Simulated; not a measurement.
# Br, PBE: a self-consistent calculation at fixed positions

Program: an electronic-structure code (development build), plane waves with its own PAW datasets. The system is an isolated atom, molecule or cluster in a periodic box.

## Input

Lengths are in Å, energies in eV and positions fractional. Keys for the starting density, mixing and convergence are left out.

```yaml
crystal:
  lattice:
    - [7.597623, 0.0, 0.0]
    - [0.0, 6.385361, 0.0]
    - [0.0, 0.0, 7.606013]
  atoms:
    - { symbol: Br, position: [0.551832, 0.089772, 0.385106] }
kpoints:
  mp_grid: { grid: [1, 1, 1], shift: [0.0, 0.0, 0.0] }
magnetization:
  spin_polarized: false
scf:
  occupations: { method: fermi_dirac }
  lower_state_search: "off"
hamiltonian:
  pseudopotentials: { kind: paw }
  xc: pbe
basis:
  ecutwfc: 420
```

## Result

- Free energy: -2781.7984 eV per cell, -2781.7984 eV per atom (its zero depends on the PAW datasets)
- Energy extrapolated to zero smearing: -2781.6632 eV per cell
- Valence electrons: 7
- k-points at the start of the run: 1
- Spin: not polarised

Electrons near each atom are the smooth valence density's integral over a sphere (radii in Å: Br 1.40). The spheres may overlap, only waves up to 11 Å⁻¹ are summed, and the values aren't ionic charges.

| Atom | Electrons |
|---|---|
| Br 1 | 5.71 |

Long-wave Fourier components of the smooth valence density, as its integral over the cell times exp(-iG·r), in electrons:

| h k l | d, Å | Re | Im |
|---|---|---|---|
| 0 0 1 | 7.606 | -4.54 | -3.99 |
| 1 0 0 | 7.598 | -5.72 | 1.93 |
| 0 1 0 | 6.385 | 4.81 | -3.04 |
| 1 0 1 | 5.375 | 4.82 | 2.02 |
| 1 0 -1 | 5.375 | 2.61 | -4.53 |
| 0 1 1 | 4.891 | -4.86 | -0.78 |
| 0 1 -1 | 4.891 | -1.38 | 4.73 |
| 1 1 0 | 4.888 | -3.10 | 3.83 |
| 1 -1 0 | 4.888 | -4.79 | -1.16 |
| 1 1 1 | 4.112 | 4.21 | -0.71 |
| 1 1 -1 | 4.112 | -0.17 | -4.26 |
| 1 -1 1 | 4.112 | 2.45 | 3.50 |
| 1 -1 -1 | 4.112 | 3.78 | -1.98 |
| 0 0 2 | 3.803 | 0.50 | 3.89 |

This state isn't known to be the ground state.
